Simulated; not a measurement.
# As4Ti4, PBE: a self-consistent calculation at fixed positions

Program: an electronic-structure code (development build), plane waves with its own PAW datasets. The cell matches entry 1528330 of the Crystallography Open Database, at 1.034 times its volume per atom.

## Input

Lengths are in Å, energies in eV and positions fractional. Keys for the starting density, mixing and convergence are left out.

```yaml
crystal:
  lattice:
    - [1.845401, 3.196325, 0.0]
    - [-1.845401, 3.196325, 0.0]
    - [0.0, 0.0, 12.437497]
  atoms:
    - { symbol: As, position: [0.0, 0.0, 0.0] }
    - { symbol: As, position: [0.0, 0.0, 0.5] }
    - { symbol: As, position: [0.3333, 0.3334, 0.75] }
    - { symbol: As, position: [0.6666, 0.6667, 0.25] }
    - { symbol: Ti, position: [0.3333, 0.3334, 0.125] }
    - { symbol: Ti, position: [0.6666, 0.6667, 0.625] }
    - { symbol: Ti, position: [0.3333, 0.3334, 0.375] }
    - { symbol: Ti, position: [0.6667, 0.6667, 0.875] }
kpoints:
  mp_grid: { grid: [6, 6, 2], shift: [0.0, 0.0, 0.0] }
magnetization:
  spin_polarized: false
scf:
  occupations: { method: fermi_dirac }
  lower_state_search: "off"
hamiltonian:
  pseudopotentials: { kind: paw }
  xc: pbe
basis:
  ecutwfc: 420
```

## Result

- Free energy: -29430.4307 eV per cell, -3678.8038 eV per atom (its zero depends on the PAW datasets)
- Energy extrapolated to zero smearing: -29430.3385 eV per cell
- Valence electrons: 108
- k-points at the start of the run: 40
- Spin: not polarised

Electrons near each atom are the smooth valence density's integral over a sphere (radii in Å: As 1.40, Ti 1.40). The spheres may overlap, only waves up to 11 Å⁻¹ are summed, and the values aren't ionic charges.

| Atom | Electrons |
|---|---|
| As 1 | 14.33 |
| As 2 | 14.33 |
| As 3 | 14.32 |
| As 4 | 14.32 |
| Ti 5 | 10.86 |
| Ti 6 | 10.86 |
| Ti 7 | 10.86 |
| Ti 8 | 10.86 |

Long-wave Fourier components of the smooth valence density, as its integral over the cell times exp(-iG·r), in electrons:

| h k l | d, Å | Re | Im |
|---|---|---|---|
| 0 0 2 | 6.219 | -0.05 | 0.00 |
| 0 1 0 | 3.196 | -4.76 | 0.01 |
| 1 0 0 | 3.196 | -4.75 | -0.01 |
| 1 1 0 | 3.196 | -4.75 | 0.00 |
| 0 0 4 | 3.109 | 11.6 | 0.00 |
| 0 1 1 | 3.096 | -0.44 | 0.00 |
| 0 1 -1 | 3.096 | 0.44 | 0.00 |
| 1 0 1 | 3.096 | -0.44 | 0.00 |
| 1 0 -1 | 3.096 | 0.45 | 0.00 |
| 1 1 1 | 3.096 | 0.44 | 0.00 |
| 1 1 -1 | 3.096 | -0.44 | 0.00 |
| 0 1 2 | 2.843 | 29.1 | 0.00 |
| 0 1 -2 | 2.843 | 29.1 | 0.00 |
| 1 0 2 | 2.843 | 29.1 | 0.01 |

This state isn't known to be the ground state.
